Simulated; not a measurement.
# Cr4O4Cl4, r2SCAN: a self-consistent calculation at fixed positions

Program: an electronic-structure code (development build), plane waves with its own PAW datasets. The cell is a known structure type with other elements put in, at an estimated volume. It was generated, and needn't be a real material.

## Input

Lengths are in Å, energies in eV and positions fractional. Keys for the starting density, mixing and convergence are left out.

```yaml
crystal:
  lattice:
    - [3.62919239, 0.0, 0.0]
    - [0.0, 3.6191676, 0.0]
    - [0.0, 0.0, 15.37895407]
  atoms:
    - { symbol: Cr, position: [0.0, 0.5, 0.035], spin: 3.0 }
    - { symbol: Cr, position: [0.0, 0.5, 0.535], spin: 3.0 }
    - { symbol: Cr, position: [0.5, 0.0, 0.465], spin: 3.0 }
    - { symbol: Cr, position: [0.5, 0.0, 0.965], spin: 3.0 }
    - { symbol: O, position: [0.0, 0.0, 0.47] }
    - { symbol: O, position: [0.0, 0.0, 0.97] }
    - { symbol: O, position: [0.5, 0.5, 0.03] }
    - { symbol: O, position: [0.5, 0.5, 0.53] }
    - { symbol: Cl, position: [0.0, 0.0, 0.15] }
    - { symbol: Cl, position: [0.0, 0.0, 0.65] }
    - { symbol: Cl, position: [0.5, 0.5, 0.35] }
    - { symbol: Cl, position: [0.5, 0.5, 0.85] }
kpoints:
  mp_grid: { grid: [5, 5, 2], shift: [0.5, 0.5, 0.0] }
magnetization:
  spin_polarized: true
scf:
  occupations: { method: methfessel_paxton, width: 0.1688 }
hamiltonian:
  pseudopotentials: { kind: paw }
  xc: r2scan
basis:
  ecutwfc: 500
```

## Result

- Free energy: -20148.5302 eV per cell, -1679.0442 eV per atom (its zero depends on the PAW datasets)
- Energy extrapolated to zero smearing: -20148.5302 eV per cell
- Valence electrons: 108
- k-points at the start of the run: 26 (the crystal's symmetry wasn't imposed)
- Spin: collinear
- Total spin moment of the cell: about 0.0 μB

Electrons near each atom are the smooth valence density's integral over a sphere (radii in Å: Cr 1.40, O 0.95, Cl 1.28). The spheres may overlap, only waves up to 11 Å⁻¹ are summed, and the values aren't ionic charges. The spin moments are the program's own, from other spheres that don't overlap.

| Atom | Electrons | Spin moment, μB |
|---|---|---|
| Cr 1 | 14.16 | 2.21 |
| Cr 2 | 14.16 | 2.21 |
| Cr 3 | 14.16 | -2.21 |
| Cr 4 | 14.16 | -2.21 |
| O 5 | 5.90 | -0.07 |
| O 6 | 5.90 | -0.07 |
| O 7 | 5.90 | 0.07 |
| O 8 | 5.90 | 0.07 |
| Cl 9 | 6.18 | -0.06 |
| Cl 10 | 6.18 | -0.06 |
| Cl 11 | 6.18 | 0.06 |
| Cl 12 | 6.18 | 0.06 |

Long-wave Fourier components of the smooth valence density, as its integral over the cell times exp(-iG·r), in electrons:

| h k l | d, Å | Re | Im |
|---|---|---|---|
| 0 0 2 | 7.689 | 60.0 | 0.00 |
| 0 0 4 | 3.845 | 26.6 | 0.00 |
| 1 0 2 | 3.282 | 0.00 | -24.4 |
| 1 0 -2 | 3.282 | 0.00 | 24.4 |
| 0 1 2 | 3.275 | 0.00 | 8.56 |
| 0 1 -2 | 3.275 | 0.00 | -8.56 |
| 1 0 4 | 2.639 | 0.00 | -8.65 |
| 1 0 -4 | 2.639 | 0.00 | 8.65 |
| 0 1 4 | 2.635 | 0.00 | 44.0 |
| 0 1 -4 | 2.635 | 0.00 | -44.0 |
| 0 0 6 | 2.563 | 23.7 | 0.00 |
| 1 1 0 | 2.563 | -6.39 | 0.00 |
| 1 -1 0 | 2.563 | -6.39 | 0.00 |
| 1 1 2 | 2.431 | -17.4 | 0.00 |

This state isn't known to be the ground state.
